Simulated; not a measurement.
# Sb2MoCl6, r2SCAN +U: a self-consistent calculation at fixed positions

Program: an electronic-structure code (development build), plane waves with its own PAW datasets. The cell is a known structure type with other elements put in, at an estimated volume. It was generated, and needn't be a real material.

## Input

Lengths are in Å, energies in eV and positions fractional. Keys for the starting density, mixing and convergence are left out.

```yaml
crystal:
  lattice:
    - [0.0, 4.823657, 4.823657]
    - [4.823657, 0.0, 4.823657]
    - [4.823657, 4.823657, 0.0]
  atoms:
    - { symbol: Sb, position: [0.25, 0.25, 0.25] }
    - { symbol: Sb, position: [0.75, 0.75, 0.75] }
    - { symbol: Mo, position: [0.0, 0.0, 0.0] }
    - { symbol: Cl, position: [0.2306, 0.7694, 0.2306] }
    - { symbol: Cl, position: [0.2306, 0.7694, 0.7694] }
    - { symbol: Cl, position: [0.7694, 0.2306, 0.7694] }
    - { symbol: Cl, position: [0.7694, 0.2306, 0.2306] }
    - { symbol: Cl, position: [0.2306, 0.2306, 0.7694] }
    - { symbol: Cl, position: [0.7694, 0.7694, 0.2306] }
kpoints:
  mp_grid: { grid: [3, 3, 3], shift: [0.0, 0.0, 0.0] }
magnetization:
  spin_polarized: false
scf:
  occupations: { method: fermi_dirac }
  lower_state_search: "off"
hamiltonian:
  pseudopotentials: { kind: paw }
  xc: r2scan
  hubbard:
    projectors: all-electron-ortho-atomic
    sites: [{ species: Mo, l: d, u_eff: 2.9 }]
basis:
  ecutwfc: 500
```

## Result

- Free energy: -24465.9309 eV per cell, -2718.4368 eV per atom (its zero depends on the PAW datasets)
- Energy extrapolated to zero smearing: -24465.7537 eV per cell
- Valence electrons: 86
- k-points at the start of the run: 4
- Spin: not polarised

Electrons near each atom are the smooth valence density's integral over a sphere (radii in Å: Sb 1.40, Mo 1.40, Cl 1.28). The spheres may overlap, only waves up to 11 Å⁻¹ are summed, and the values aren't ionic charges.

| Atom | Electrons |
|---|---|
| Sb 1 | 12.67 |
| Sb 2 | 12.67 |
| Mo 3 | 13.41 |
| Cl 4 | 6.31 |
| Cl 5 | 6.31 |
| Cl 6 | 6.31 |
| Cl 7 | 6.31 |
| Cl 8 | 6.31 |
| Cl 9 | 6.31 |

Eigenvalues of the Hubbard occupation matrices (for one spin):

- Mo 3 4d: 0.40 0.40 0.54 0.54 0.54

Long-wave Fourier components of the smooth valence density, as its integral over the cell times exp(-iG·r), in electrons:

| h k l | d, Å | Re | Im |
|---|---|---|---|
| 0 1 0 | 5.570 | 15.6 | 0.00 |
| 1 0 0 | 5.570 | 15.6 | 0.00 |
| 1 1 1 | 5.570 | 15.6 | 0.00 |
| 0 0 1 | 5.570 | 15.6 | 0.00 |
| 0 1 1 | 4.824 | -1.58 | 0.00 |
| 1 0 1 | 4.824 | -1.58 | 0.00 |
| 1 1 0 | 4.824 | -1.58 | 0.00 |
| 0 1 -1 | 3.411 | 20.2 | 0.00 |
| 1 0 -1 | 3.411 | 20.2 | 0.00 |
| 1 2 1 | 3.411 | 20.2 | 0.00 |
| 1 -1 0 | 3.411 | 20.2 | 0.00 |
| 2 1 1 | 3.411 | 20.2 | 0.00 |
| 1 1 2 | 3.411 | 20.2 | 0.00 |
| 1 2 0 | 2.909 | 6.65 | 0.00 |

This state isn't known to be the ground state.
